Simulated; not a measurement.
# OsSr2H6, PBE: a self-consistent calculation at fixed positions

Program: an electronic-structure code (development build), plane waves with its own PAW datasets. The cell is a known structure type with other elements put in, then strained and with its atoms displaced. It was generated, and needn't be a real material.

## Input

Lengths are in Å, energies in eV and positions fractional. Keys for the starting density, mixing and convergence are left out.

```yaml
crystal:
  lattice:
    - [0.087866, 3.816248, 3.890686]
    - [3.778675, 0.066336, 3.912216]
    - [3.827697, 3.886799, 0.017315]
  atoms:
    - { symbol: Os, position: [0.016805, 0.003637, 0.959016] }
    - { symbol: Sr, position: [0.257271, 0.265396, 0.250375] }
    - { symbol: Sr, position: [0.743645, 0.760062, 0.745924] }
    - { symbol: H, position: [0.816059, 0.195377, 0.193265] }
    - { symbol: H, position: [0.225877, 0.763522, 0.281039] }
    - { symbol: H, position: [0.22463, 0.770241, 0.787292] }
    - { symbol: H, position: [0.76055, 0.249358, 0.772687] }
    - { symbol: H, position: [0.235109, 0.208066, 0.795837] }
    - { symbol: H, position: [0.793239, 0.786486, 0.203999] }
kpoints:
  mp_grid: { grid: [4, 4, 4], shift: [0.5, 0.0, 0.0] }
magnetization:
  spin_polarized: false
scf:
  occupations: { method: fermi_dirac }
  lower_state_search: "off"
hamiltonian:
  pseudopotentials: { kind: paw }
  xc: pbe
basis:
  ecutwfc: 420
```

## Result

- Free energy: -18572.1694 eV per cell, -2063.5744 eV per atom (its zero depends on the PAW datasets)
- Energy extrapolated to zero smearing: -18572.1694 eV per cell
- Valence electrons: 42
- k-points at the start of the run: 32
- Spin: not polarised

Electrons near each atom are the smooth valence density's integral over a sphere (radii in Å: Os 1.40, Sr 1.40, H 0.66). The spheres may overlap, only waves up to 11 Å⁻¹ are summed, and the values aren't ionic charges.

| Atom | Electrons |
|---|---|
| Os 1 | 15.47 |
| Sr 2 | 8.05 |
| Sr 3 | 8.05 |
| H 4 | 0.76 |
| H 5 | 0.62 |
| H 6 | 0.81 |
| H 7 | 0.71 |
| H 8 | 0.73 |
| H 9 | 0.71 |

Long-wave Fourier components of the smooth valence density, as its integral over the cell times exp(-iG·r), in electrons:

| h k l | d, Å | Re | Im |
|---|---|---|---|
| 1 1 1 | 4.481 | 14.0 | 1.54 |
| 0 0 1 | 4.454 | 12.7 | 3.23 |
| 0 1 0 | 4.375 | 12.9 | -0.20 |
| 1 0 0 | 4.343 | 12.6 | -1.41 |
| 1 1 0 | 3.893 | 1.15 | -0.41 |
| 1 0 1 | 3.817 | 0.94 | 1.67 |
| 0 1 1 | 3.757 | 0.93 | 2.90 |
| 1 1 2 | 2.727 | 14.6 | 2.84 |
| 0 1 -1 | 2.727 | 14.9 | -3.19 |
| 2 1 1 | 2.723 | 15.1 | -0.14 |
| 1 2 1 | 2.717 | 15.0 | -0.74 |
| 1 0 -1 | 2.690 | 14.5 | -2.37 |
| 1 -1 0 | 2.630 | 14.4 | 0.02 |
| 2 2 1 | 2.349 | 5.39 | 0.21 |

This state isn't known to be the ground state.
